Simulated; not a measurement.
# Ni2I4C2, PBE: a self-consistent calculation at fixed positions

Program: an electronic-structure code (development build), plane waves with its own PAW datasets. The cell is a known structure type with other elements put in, then strained and with its atoms displaced. It was generated, and needn't be a real material.

## Input

Lengths are in Å, energies in eV and positions fractional. Keys for the starting density, mixing and convergence are left out.

```yaml
crystal:
  lattice:
    - [4.666819, 0.037788, -0.073135]
    - [-2.300684, 4.03757, 0.105089]
    - [-0.215046, 0.232652, 13.29296]
  atoms:
    - { symbol: Ni, position: [0.067312, 0.032585, 0.498293] }
    - { symbol: Ni, position: [0.940753, 0.991716, 0.004585] }
    - { symbol: I, position: [0.688925, 0.359832, 0.384508] }
    - { symbol: I, position: [0.348699, 0.686764, 0.890656] }
    - { symbol: I, position: [0.641244, 0.299776, 0.1206] }
    - { symbol: I, position: [0.368836, 0.65352, 0.607757] }
    - { symbol: C, position: [0.661292, 0.278849, 0.248403] }
    - { symbol: C, position: [0.290048, 0.611039, 0.7618] }
kpoints:
  mp_grid: { grid: [5, 5, 2], shift: [0.5, 0.0, 0.5] }
magnetization:
  spin_polarized: false
scf:
  occupations: { method: fermi_dirac }
  lower_state_search: "off"
hamiltonian:
  pseudopotentials: { kind: paw }
  xc: pbe
basis:
  ecutwfc: 420
```

## Result

- Free energy: -42216.4928 eV per cell, -5277.0616 eV per atom (its zero depends on the PAW datasets)
- Energy extrapolated to zero smearing: -42216.3834 eV per cell
- Valence electrons: 112
- k-points at the start of the run: 25
- Spin: not polarised

Electrons near each atom are the smooth valence density's integral over a sphere (radii in Å: Ni 1.38, I 1.40, C 1.06). The spheres may overlap, only waves up to 11 Å⁻¹ are summed, and the values aren't ionic charges.

| Atom | Electrons |
|---|---|
| Ni 1 | 17.05 |
| Ni 2 | 17.10 |
| I 3 | 15.27 |
| I 4 | 15.42 |
| I 5 | 15.54 |
| I 6 | 15.04 |
| C 7 | 4.36 |
| C 8 | 3.98 |

Long-wave Fourier components of the smooth valence density, as its integral over the cell times exp(-iG·r), in electrons:

| h k l | d, Å | Re | Im |
|---|---|---|---|
| 0 0 1 | 13.282 | -0.15 | -2.17 |
| 0 0 2 | 6.641 | 35.2 | -0.19 |
| 0 0 3 | 4.427 | -2.08 | 0.68 |
| 1 0 0 | 4.073 | -2.10 | 0.88 |
| 0 1 0 | 4.054 | 3.95 | -3.14 |
| 1 -1 0 | 4.014 | 4.19 | 3.53 |
| 0 1 1 | 3.916 | -27.3 | 1.48 |
| 1 0 -1 | 3.906 | -32.1 | 10.3 |
| 1 -1 -1 | 3.891 | 28.5 | 4.49 |
| 1 0 1 | 3.883 | 30.1 | 8.28 |
| 0 1 -1 | 3.841 | 36.7 | 5.42 |
| 1 -1 1 | 3.795 | -35.7 | 10.5 |
| 0 1 2 | 3.515 | 24.7 | -1.24 |
| 1 -1 -2 | 3.506 | 26.9 | 6.68 |

This state isn't known to be the ground state.
